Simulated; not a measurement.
# GeO2H2, BLYP: a self-consistent calculation at fixed positions

Program: an electronic-structure code (development build), plane waves with its own PAW datasets. The system is an isolated atom, molecule or cluster in a periodic box.

## Input

Lengths are in Å, energies in eV and positions fractional. Keys for the starting density, mixing and convergence are left out.

```yaml
crystal:
  lattice:
    - [11.729266, 0.0, 0.0]
    - [0.0, 11.729266, 0.0]
    - [0.0, 0.0, 11.729266]
  atoms:
    - { symbol: Ge, position: [0.5, 0.5, 0.5], spin: 2.0 }
    - { symbol: O, position: [0.5, 0.5, 0.645241178], spin: 0.0 }
    - { symbol: H, position: [0.5, 0.575026009, 0.680196478], spin: 0.0 }
    - { symbol: O, position: [0.5, 0.5, 0.354758822], spin: 0.0 }
    - { symbol: H, position: [0.5, 0.575026009, 0.319803522], spin: 0.0 }
kpoints:
  mp_grid: { grid: [1, 1, 1], shift: [0.0, 0.0, 0.0] }
magnetization:
  spin_polarized: true
scf:
  occupations: { method: gaussian, width: 0.0648 }
hamiltonian:
  pseudopotentials: { kind: paw }
  xc: blyp
basis:
  ecutwfc: 420
```

## Result

- Free energy: -5472.2558 eV per cell, -1094.4512 eV per atom (its zero depends on the PAW datasets)
- Energy extrapolated to zero smearing: -5472.2558 eV per cell
- Valence electrons: 28
- k-points at the start of the run: 1
- Spin: collinear, with every site's spin moment under 0.01 μB

Electrons near each atom are the smooth valence density's integral over a sphere (radii in Å: Ge 1.40, O 0.95, H 0.66). The spheres may overlap, only waves up to 11 Å⁻¹ are summed, and the values aren't ionic charges.

| Atom | Electrons |
|---|---|
| Ge 1 | 13.99 |
| O 2 | 5.90 |
| H 3 | 1.03 |
| O 4 | 5.90 |
| H 5 | 1.03 |

Long-wave Fourier components of the smooth valence density, as its integral over the cell times exp(-iG·r), in electrons:

| h k l | d, Å | Re | Im |
|---|---|---|---|
| 0 0 1 | 11.729 | -21.4 | 0.00 |
| 0 1 0 | 11.729 | -27.1 | 0.59 |
| 1 0 0 | 11.729 | -27.2 | 0.00 |
| 0 1 1 | 8.294 | 20.8 | -0.25 |
| 0 1 -1 | 8.294 | 20.8 | -0.25 |
| 1 0 1 | 8.294 | 20.8 | 0.00 |
| 1 0 -1 | 8.294 | 20.8 | 0.00 |
| 1 1 0 | 8.294 | 26.3 | -0.58 |
| 1 -1 0 | 8.294 | 26.3 | 0.58 |
| 1 1 1 | 6.772 | -20.2 | 0.24 |
| 1 1 -1 | 6.772 | -20.2 | 0.24 |
| 1 -1 1 | 6.772 | -20.2 | -0.24 |
| 1 -1 -1 | 6.772 | -20.2 | -0.24 |
| 0 0 2 | 5.865 | 8.23 | 0.00 |

This state isn't known to be the ground state.
